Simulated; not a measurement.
# Cl2Zr, a composed functional: a self-consistent calculation at fixed positions

Program: an electronic-structure code (development build), plane waves with its own PAW datasets. The cell matches entry 1530902 of the Crystallography Open Database, at 1.013 times its volume per atom.

## Input

Lengths are in Å, energies in eV and positions fractional. Keys for the starting density, mixing and convergence are left out.

```yaml
crystal:
  lattice:
    - [3.396168, 0.0, 0.0]
    - [-1.698084, 2.94117, 0.0]
    - [-1.698084, 0.98039, 6.487063]
  atoms:
    - { symbol: Cl, position: [0.421, 0.579, 0.263] }
    - { symbol: Zr, position: [0.0, 0.0, 0.0] }
    - { symbol: Cl, position: [0.246, 0.754, 0.738] }
kpoints:
  mp_grid: { grid: [6, 6, 3], shift: [0.0, 0.0, 0.0] }
magnetization:
  spin_polarized: false
scf:
  occupations: { method: tetrahedron }
  lower_state_search: "off"
hamiltonian:
  pseudopotentials: { kind: paw }
  xc: { exchange: r2scan, correlation: pbesol }
basis:
  ecutwfc: 500
```

## Result

- Free energy: -6381.1139 eV per cell, -2127.0380 eV per atom (its zero depends on the PAW datasets)
- Valence electrons: 26
- k-points at the start of the run: 34
- Spin: not polarised

Electrons near each atom are the smooth valence density's integral over a sphere (radii in Å: Cl 1.28, Zr 1.40). The spheres may overlap, only waves up to 11 Å⁻¹ are summed, and the values aren't ionic charges.

| Atom | Electrons |
|---|---|
| Cl 1 | 6.35 |
| Zr 2 | 10.05 |
| Cl 3 | 6.35 |

Long-wave Fourier components of the smooth valence density, as its integral over the cell times exp(-iG·r), in electrons:

| h k l | d, Å | Re | Im |
|---|---|---|---|
| 0 0 1 | 6.487 | 9.06 | 0.00 |
| 0 0 2 | 3.244 | -1.08 | 0.05 |
| 1 -1 -1 | 2.908 | 2.76 | 4.86 |
| 0 1 0 | 2.908 | 2.76 | 4.86 |
| 1 0 0 | 2.908 | 2.76 | -4.86 |
| 0 1 1 | 2.815 | 3.95 | 2.44 |
| 1 0 -1 | 2.815 | 3.95 | -2.44 |
| 1 -1 0 | 2.815 | 3.95 | 2.44 |
| 1 -1 -2 | 2.517 | 6.16 | -2.69 |
| 0 1 -1 | 2.517 | 6.16 | -2.69 |
| 1 0 1 | 2.517 | 6.16 | 2.69 |
| 0 1 2 | 2.347 | 6.20 | -3.63 |
| 1 0 -2 | 2.347 | 6.20 | 3.63 |
| 1 -1 1 | 2.347 | 6.20 | -3.63 |

This state isn't known to be the ground state.
